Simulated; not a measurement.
# CsCdBr3, PBE: a self-consistent calculation at fixed positions

Program: an electronic-structure code (development build), plane waves with its own PAW datasets. The cell is a known structure type with other elements put in, at an estimated volume. It was generated, and needn't be a real material.

## Input

Lengths are in Å, energies in eV and positions fractional. Keys for the starting density, mixing and convergence are left out.

```yaml
crystal:
  lattice:
    - [5.29149, 0.0, 0.0]
    - [0.0, 5.29149, 0.0]
    - [0.0, 0.0, 5.29149]
  atoms:
    - { symbol: Cs, position: [0.0, 0.0, 0.0] }
    - { symbol: Cd, position: [0.5, 0.5, 0.5] }
    - { symbol: Br, position: [0.0, 0.5, 0.5] }
    - { symbol: Br, position: [0.5, 0.0, 0.5] }
    - { symbol: Br, position: [0.5, 0.5, 0.0] }
kpoints:
  mp_grid: { grid: [4, 4, 4], shift: [0.0, 0.0, 0.0] }
magnetization:
  spin_polarized: false
scf:
  occupations: { method: methfessel_paxton, width: 0.0832 }
  lower_state_search: "off"
hamiltonian:
  pseudopotentials: { kind: paw }
  xc: pbe
basis:
  ecutwfc: 420
```

## Result

- Free energy: -22280.5280 eV per cell, -4456.1056 eV per atom (its zero depends on the PAW datasets)
- Energy extrapolated to zero smearing: -22280.5280 eV per cell
- Valence electrons: 50
- k-points at the start of the run: 10
- Spin: not polarised

Electrons near each atom are the smooth valence density's integral over a sphere (radii in Å: Cs 1.40, Cd 1.40, Br 1.40). The spheres may overlap, only waves up to 11 Å⁻¹ are summed, and the values aren't ionic charges.

| Atom | Electrons |
|---|---|
| Cs 1 | 6.70 |
| Cd 2 | 18.76 |
| Br 3 | 6.17 |
| Br 4 | 6.17 |
| Br 5 | 6.17 |

Long-wave Fourier components of the smooth valence density, as the integral over the cell of the density times exp(-iG·r), in electrons:

| h k l | d, Å | Re | Im |
|---|---|---|---|
| 0 0 1 | 5.292 | -16.4 | 0.00 |
| 0 1 0 | 5.292 | -16.4 | 0.00 |
| 1 0 0 | 5.292 | -16.4 | 0.00 |
| 0 1 1 | 3.742 | 15.4 | 0.00 |
| 0 1 -1 | 3.742 | 15.4 | 0.00 |
| 1 0 1 | 3.742 | 15.4 | 0.00 |
| 1 0 -1 | 3.742 | 15.4 | 0.00 |
| 1 1 0 | 3.742 | 15.4 | 0.00 |
| 1 -1 0 | 3.742 | 15.4 | 0.00 |
| 1 1 1 | 3.055 | -1.54 | 0.00 |
| 1 1 -1 | 3.055 | -1.54 | 0.00 |
| 1 -1 1 | 3.055 | -1.54 | 0.00 |
| 1 -1 -1 | 3.055 | -1.54 | 0.00 |
| 0 0 2 | 2.646 | 21.0 | 0.00 |

This state isn't known to be the ground state.
